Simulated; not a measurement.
# AuMg, a composed functional: a self-consistent calculation at fixed positions

Program: an electronic-structure code (development build), plane waves with its own PAW datasets. The cell is a crystal's, with a point defect. It was generated, and needn't be a real material.

## Input

Lengths are in Å, energies in eV and positions fractional. Keys for the starting density, mixing and convergence are left out.

```yaml
crystal:
  lattice:
    - [0.033876, 3.174633, 3.176049]
    - [3.380799, -0.052423, 3.262348]
    - [3.32381, 3.203943, 0.004566]
  atoms:
    - { symbol: Au, position: [0.266666, 0.203094, 0.245464] }
    - { symbol: Mg, position: [0.468991, 0.487106, 0.54472] }
kpoints:
  mp_grid: { grid: [5, 5, 5], shift: [0.0, 0.0, 0.0] }
magnetization:
  spin_polarized: false
scf:
  occupations: { method: tetrahedron }
  lower_state_search: "off"
hamiltonian:
  pseudopotentials: { kind: paw }
  xc: { exchange: r2scan, correlation: pbe }
basis:
  ecutwfc: 500
```

## Result

- Free energy: -15087.2974 eV per cell, -7543.6487 eV per atom (its zero depends on the PAW datasets)
- Valence electrons: 29
- k-points at the start of the run: 63
- Spin: not polarised

Electrons near each atom are the smooth valence density's integral over a sphere (radii in Å: Au 1.40, Mg 1.40). The spheres may overlap, only waves up to 11 Å⁻¹ are summed, and the values aren't ionic charges.

| Atom | Electrons |
|---|---|
| Au 1 | 17.79 |
| Mg 2 | 8.75 |

Long-wave Fourier components of the smooth valence density, as its integral over the cell times exp(-iG·r), in electrons:

| h k l | d, Å | Re | Im |
|---|---|---|---|
| 0 1 0 | 3.833 | -3.59 | -14.0 |
| 1 1 1 | 3.750 | -10.7 | 13.6 |
| 0 0 1 | 3.747 | -6.90 | -11.7 |
| 1 0 0 | 3.700 | -8.91 | -15.2 |
| 0 1 1 | 3.334 | -4.94 | -5.56 |
| 1 1 0 | 3.215 | -5.26 | -0.37 |
| 1 0 1 | 3.215 | -5.20 | 0.30 |
| 1 2 1 | 2.347 | 14.1 | 4.89 |
| 1 -1 0 | 2.322 | 14.4 | -2.73 |
| 1 1 2 | 2.307 | 14.5 | 0.38 |
| 0 1 -1 | 2.303 | 14.3 | 4.51 |
| 1 0 -1 | 2.283 | 14.1 | 1.70 |
| 2 1 1 | 2.245 | 14.5 | 2.14 |
| 0 2 1 | 2.021 | -9.95 | 6.57 |

This state isn't known to be the ground state.
